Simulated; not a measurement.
# Cu4S2O10, r2SCAN: a self-consistent calculation at fixed positions

Program: an electronic-structure code (development build), plane waves with its own PAW datasets. The cell is strained, with displaced atoms. It was generated, and needn't be a real material.

## Input

Lengths are in Å, energies in eV and positions fractional. Keys for the starting density, mixing and convergence are left out.

```yaml
crystal:
  lattice:
    - [4.770836, 3.232239, 0.031581]
    - [4.781144, -3.247524, 0.04442]
    - [-0.657402, -3.225791, -6.618968]
  atoms:
    - { symbol: Cu, position: [0.510319, 0.996514, 0.989872] }
    - { symbol: Cu, position: [0.988089, 0.509642, 0.989589] }
    - { symbol: Cu, position: [0.844663, 0.084797, 0.786036] }
    - { symbol: Cu, position: [0.14814, 0.932797, 0.217935] }
    - { symbol: S, position: [0.288359, 0.591385, 0.69005] }
    - { symbol: S, position: [0.702095, 0.401168, 0.313875] }
    - { symbol: O, position: [0.474858, 0.710483, 0.77062] }
    - { symbol: O, position: [0.529818, 0.310649, 0.219958] }
    - { symbol: O, position: [0.825762, 0.29287, 0.519908] }
    - { symbol: O, position: [0.145034, 0.72055, 0.448944] }
    - { symbol: O, position: [0.123655, 0.156239, 0.980342] }
    - { symbol: O, position: [0.900473, 0.840669, 0.031343] }
    - { symbol: O, position: [0.4439, 0.278393, 0.747995] }
    - { symbol: O, position: [0.940471, 0.316716, 0.232699] }
    - { symbol: O, position: [0.571249, 0.725472, 0.250232] }
    - { symbol: O, position: [0.045457, 0.699303, 0.748842] }
kpoints:
  mp_grid: { grid: [4, 4, 3], shift: [0.0, 0.5, 0.0] }
magnetization:
  spin_polarized: false
scf:
  occupations: { method: fermi_dirac, width: 0.0812 }
  lower_state_search: "off"
hamiltonian:
  pseudopotentials: { kind: paw }
  xc: r2scan
basis:
  ecutwfc: 500
```

## Result

- Free energy: -34010.3426 eV per cell, -2125.6464 eV per atom (its zero depends on the PAW datasets)
- Energy extrapolated to zero smearing: -34010.2490 eV per cell
- Valence electrons: 148
- k-points at the start of the run: 24
- Spin: not polarised

Electrons near each atom are the smooth valence density's integral over a sphere (radii in Å: Cu 1.40, S 1.32, O 0.95). The spheres may overlap, only waves up to 11 Å⁻¹ are summed, and the values aren't ionic charges.

| Atom | Electrons |
|---|---|
| Cu 1 | 18.49 |
| Cu 2 | 18.71 |
| Cu 3 | 18.66 |
| Cu 4 | 18.84 |
| S 5 | 8.62 |
| S 6 | 10.20 |
| O 7 | 5.87 |
| O 8 | 6.14 |
| O 9 | 6.12 |
| O 10 | 5.80 |
| O 11 | 5.66 |
| O 12 | 5.69 |
| O 13 | 5.81 |
| O 14 | 5.80 |
| O 15 | 5.73 |
| O 16 | 5.86 |

Long-wave Fourier components of the smooth valence density, as its integral over the cell times exp(-iG·r), in electrons:

| h k l | d, Å | Re | Im |
|---|---|---|---|
| 0 0 1 | 6.620 | 41.6 | 0.72 |
| 0 1 0 | 5.082 | 17.8 | 0.21 |
| 1 0 -1 | 5.058 | 17.5 | 3.32 |
| 1 0 0 | 4.861 | 21.0 | 3.74 |
| 0 1 1 | 4.861 | 21.4 | 0.22 |
| 1 1 0 | 4.748 | 10.5 | -0.04 |
| 1 1 -1 | 4.071 | -9.02 | 2.29 |
| 1 1 1 | 3.676 | -59.0 | -2.64 |
| 0 1 -1 | 3.519 | 8.77 | 0.24 |
| 1 0 -2 | 3.503 | 13.7 | 1.37 |
| 1 0 1 | 3.312 | -6.49 | 0.08 |
| 0 0 2 | 3.310 | -11.5 | 4.00 |
| 0 1 2 | 3.305 | -8.02 | 1.50 |
| 1 -1 -1 | 3.240 | 17.5 | 4.11 |

This state isn't known to be the ground state.
